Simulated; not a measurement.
# AlTiNi2, PBE: a self-consistent calculation at fixed positions

Program: an electronic-structure code (development build), plane waves with its own PAW datasets. The cell is a known structure type with other elements put in, at an estimated volume. It was generated, and needn't be a real material.

## Input

Lengths are in Å, energies in eV and positions fractional. Keys for the starting density, mixing and convergence are left out.

```yaml
crystal:
  lattice:
    - [0.0, 2.934511, 2.934511]
    - [2.934511, 0.0, 2.934511]
    - [2.934511, 2.934511, 0.0]
  atoms:
    - { symbol: Al, position: [0.0, 0.0, 0.0] }
    - { symbol: Ti, position: [0.5, 0.5, 0.5] }
    - { symbol: Ni, position: [0.25, 0.25, 0.25] }
    - { symbol: Ni, position: [0.75, 0.75, 0.75] }
kpoints:
  mp_grid: { grid: [5, 5, 5], shift: [0.0, 0.0, 0.0] }
magnetization:
  spin_polarized: false
scf:
  occupations: { method: fermi_dirac }
  lower_state_search: "off"
hamiltonian:
  pseudopotentials: { kind: paw }
  xc: pbe
basis:
  ecutwfc: 420
```

## Result

- Free energy: -14719.1650 eV per cell, -3679.7913 eV per atom (its zero depends on the PAW datasets)
- Energy extrapolated to zero smearing: -14719.1138 eV per cell
- Valence electrons: 51
- k-points at the start of the run: 10
- Spin: not polarised

Electrons near each atom are the smooth valence density's integral over a sphere (radii in Å: Al 1.40, Ti 1.40, Ni 1.38). The spheres may overlap, only waves up to 11 Å⁻¹ are summed, and the values aren't ionic charges.

| Atom | Electrons |
|---|---|
| Al 1 | 2.64 |
| Ti 2 | 11.30 |
| Ni 3 | 17.96 |
| Ni 4 | 17.96 |

Long-wave Fourier components of the smooth valence density, as its integral over the cell times exp(-iG·r), in electrons:

| h k l | d, Å | Re | Im |
|---|---|---|---|
| 0 0 1 | 3.389 | -7.15 | 0.00 |
| 0 1 0 | 3.389 | -7.15 | 0.00 |
| 1 0 0 | 3.389 | -7.15 | 0.00 |
| 1 1 1 | 3.389 | -7.15 | 0.00 |
| 0 1 1 | 2.934 | -19.3 | 0.00 |
| 1 0 1 | 2.934 | -19.3 | 0.00 |
| 1 1 0 | 2.934 | -19.3 | 0.00 |
| 1 2 1 | 2.075 | 26.4 | 0.00 |
| 2 1 1 | 2.075 | 26.4 | 0.00 |
| 0 1 -1 | 2.075 | 26.4 | 0.00 |
| 1 0 -1 | 2.075 | 26.4 | 0.00 |
| 1 1 2 | 2.075 | 26.4 | 0.00 |
| 1 -1 0 | 2.075 | 26.4 | 0.00 |
| 0 1 2 | 1.770 | -4.20 | 0.00 |

This state isn't known to be the ground state.
